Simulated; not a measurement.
# V2Cu2Li2O8, PBE +U: a self-consistent calculation at fixed positions

Program: an electronic-structure code (development build), plane waves with its own PAW datasets. The cell is strained, with displaced atoms. It was generated, and needn't be a real material.

## Input

Lengths are in Å, energies in eV and positions fractional. Keys for the starting density, mixing and convergence are left out.

```yaml
crystal:
  lattice:
    - [-0.025856, 5.820295, 0.037356]
    - [5.600102, -0.025153, -0.013604]
    - [2.797654, 2.869441, -4.352932]
  atoms:
    - { symbol: V, position: [0.623487, 0.367297, 0.251677], spin: 2.0 }
    - { symbol: V, position: [0.364099, 0.610291, 0.763982], spin: 2.0 }
    - { symbol: Cu, position: [0.997753, 0.992957, 0.009527], spin: 1.0 }
    - { symbol: Cu, position: [0.501211, 0.001877, 0.995996], spin: 1.0 }
    - { symbol: Li, position: [0.99968, 0.007399, 0.495463], spin: 0.0 }
    - { symbol: Li, position: [0.997591, 0.506532, 0.50613], spin: 0.0 }
    - { symbol: O, position: [0.241537, 0.246757, 0.510078], spin: 0.0 }
    - { symbol: O, position: [0.734065, 0.243681, 0.520625], spin: 0.0 }
    - { symbol: O, position: [0.746118, 0.751901, 0.497828], spin: 0.0 }
    - { symbol: O, position: [0.249992, 0.747974, 0.496732], spin: 0.0 }
    - { symbol: O, position: [0.254917, 0.25619, 0.000598], spin: 0.0 }
    - { symbol: O, position: [0.245984, 0.751352, 0.989341], spin: 0.0 }
    - { symbol: O, position: [0.752856, 0.241417, 0.010126], spin: 0.0 }
    - { symbol: O, position: [0.761616, 0.762861, 0.997764], spin: 0.0 }
kpoints:
  mp_grid: { grid: [4, 4, 4], shift: [0.0, 0.5, 0.0] }
magnetization:
  spin_polarized: true
scf:
  occupations: { method: fermi_dirac, width: 0.059 }
hamiltonian:
  pseudopotentials: { kind: paw }
  xc: pbe
  hubbard:
    projectors: atomic
    sites:
      - { species: Cu, l: d, u_eff: 4.42 }
      - { species: V, l: d, u_eff: 5.49 }
basis:
  ecutwfc: 420
```

## Result

- Free energy: -24012.7520 eV per cell, -1715.1966 eV per atom (its zero depends on the PAW datasets)
- Energy extrapolated to zero smearing: -24012.7355 eV per cell
- Valence electrons: 118
- k-points at the start of the run: 32
- Spin: collinear
- Total spin moment of the cell: about 2.0 μB

Electrons near each atom are the smooth valence density's integral over a sphere (radii in Å: V 1.40, Cu 1.40, Li 1.40, O 0.95). The spheres may overlap, only waves up to 11 Å⁻¹ are summed, and the values aren't ionic charges. The spin moments are the program's own, from other spheres that don't overlap.

| Atom | Electrons | Spin moment, μB |
|---|---|---|
| V 1 | 13.44 | -0.13 |
| V 2 | 14.05 | -0.05 |
| Cu 3 | 18.97 | 0.61 |
| Cu 4 | 18.81 | 0.55 |
| Li 5 | 3.47 | 0.00 |
| Li 6 | 3.51 | 0.00 |
| O 7 | 5.62 | 0.11 |
| O 8 | 5.64 | 0.12 |
| O 9 | 5.63 | 0.10 |
| O 10 | 5.63 | 0.11 |
| O 11 | 5.79 | 0.10 |
| O 12 | 5.74 | 0.10 |
| O 13 | 5.73 | 0.10 |
| O 14 | 5.67 | 0.21 |

Long-wave Fourier components of the smooth valence density, as its integral over the cell times exp(-iG·r), in electrons:

| h k l | d, Å | Re | Im |
|---|---|---|---|
| 1 0 0 | 4.871 | -9.56 | -0.19 |
| 1 0 1 | 4.814 | 10.9 | -1.21 |
| 0 1 1 | 4.724 | 19.2 | -0.54 |
| 0 1 0 | 4.703 | 19.3 | -0.45 |
| 0 0 1 | 4.364 | 28.8 | 0.36 |
| 1 -1 0 | 4.053 | -0.16 | -0.16 |
| 1 1 1 | 4.017 | -0.19 | 1.13 |
| 1 -1 -1 | 2.989 | 15.9 | 1.54 |
| 1 1 0 | 2.964 | 15.9 | 4.38 |
| 1 -1 1 | 2.952 | -16.0 | -0.59 |
| 1 1 2 | 2.948 | -16.0 | -0.35 |
| 2 0 1 | 2.910 | 9.07 | 0.85 |
| 0 2 1 | 2.800 | 39.9 | 2.62 |
| 1 0 -1 | 2.616 | -14.2 | 0.47 |

This state isn't known to be the ground state.
